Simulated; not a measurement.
# O8K4Sb4, PBE: a self-consistent calculation at fixed positions

Program: an electronic-structure code (development build), plane waves with its own PAW datasets. The cell is a known structure type with other elements put in, then strained and with its atoms displaced. It was generated, and needn't be a real material.

## Input

Lengths are in Å, energies in eV and positions fractional. Keys for the starting density, mixing and convergence are left out.

```yaml
crystal:
  lattice:
    - [7.320375, -0.004931, 0.034024]
    - [-0.005158, 7.603354, -0.017756]
    - [0.025654, -0.012799, 5.513864]
  atoms:
    - { symbol: O, position: [0.292327, 0.069562, 0.248752] }
    - { symbol: O, position: [0.725667, 0.93551, 0.74301] }
    - { symbol: O, position: [0.275661, 0.451213, 0.769963] }
    - { symbol: O, position: [0.707799, 0.547765, 0.244671] }
    - { symbol: K, position: [0.372247, 0.395038, 0.252115] }
    - { symbol: K, position: [0.635327, 0.60167, 0.749331] }
    - { symbol: K, position: [0.370119, 0.099343, 0.74883] }
    - { symbol: K, position: [0.629227, 0.911661, 0.247682] }
    - { symbol: O, position: [0.25909, 0.732865, 0.995281] }
    - { symbol: O, position: [0.75121, 0.241861, 0.506762] }
    - { symbol: O, position: [0.736232, 0.246312, 0.00765] }
    - { symbol: O, position: [0.27509, 0.75167, 0.505131] }
    - { symbol: Sb, position: [0.141901, 0.878954, 0.23396] }
    - { symbol: Sb, position: [0.855595, 0.127913, 0.747751] }
    - { symbol: Sb, position: [0.162515, 0.621787, 0.767522] }
    - { symbol: Sb, position: [0.854137, 0.361375, 0.243691] }
kpoints:
  mp_grid: { grid: [3, 3, 3], shift: [0.0, 0.5, 0.0] }
magnetization:
  spin_polarized: false
scf:
  occupations: { method: fermi_dirac }
  lower_state_search: "off"
hamiltonian:
  pseudopotentials: { kind: paw }
  xc: pbe
basis:
  ecutwfc: 420
```

## Result

- Free energy: -36624.1510 eV per cell, -2289.0094 eV per atom (its zero depends on the PAW datasets)
- Energy extrapolated to zero smearing: -36624.1510 eV per cell
- Valence electrons: 144
- k-points at the start of the run: 14
- Spin: not polarised

Electrons near each atom are the smooth valence density's integral over a sphere (radii in Å: O 0.95, K 1.40, Sb 1.40). The spheres may overlap, only waves up to 11 Å⁻¹ are summed, and the values aren't ionic charges.

| Atom | Electrons |
|---|---|
| O 1 | 5.74 |
| O 2 | 5.82 |
| O 3 | 6.12 |
| O 4 | 5.78 |
| K 5 | 7.87 |
| K 6 | 7.86 |
| K 7 | 7.85 |
| K 8 | 7.86 |
| O 9 | 6.04 |
| O 10 | 5.97 |
| O 11 | 5.94 |
| O 12 | 5.76 |
| Sb 13 | 13.77 |
| Sb 14 | 14.54 |
| Sb 15 | 15.70 |
| Sb 16 | 14.43 |

Long-wave Fourier components of the smooth valence density, as the integral over the cell of the density times exp(-iG·r), in electrons:

| h k l | d, Å | Re | Im |
|---|---|---|---|
| 0 1 0 | 7.603 | 0.57 | -2.13 |
| 1 0 0 | 7.320 | 3.67 | -0.36 |
| 0 0 1 | 5.514 | 3.49 | 0.32 |
| 1 -1 0 | 5.277 | -28.7 | 3.76 |
| 1 1 0 | 5.270 | 30.8 | 0.72 |
| 0 1 -1 | 4.473 | 0.69 | 2.46 |
| 0 1 1 | 4.454 | -4.94 | -0.19 |
| 1 0 1 | 4.424 | 2.61 | -1.93 |
| 1 0 -1 | 4.385 | 0.39 | -2.74 |
| 1 -1 1 | 3.831 | -29.8 | -1.37 |
| 1 1 1 | 3.816 | -25.2 | 2.39 |
| 1 1 -1 | 3.803 | 27.6 | 2.12 |
| 0 2 0 | 3.802 | 1.75 | -2.35 |
| 1 -1 -1 | 3.793 | 27.2 | -0.94 |

This state isn't known to be the ground state.
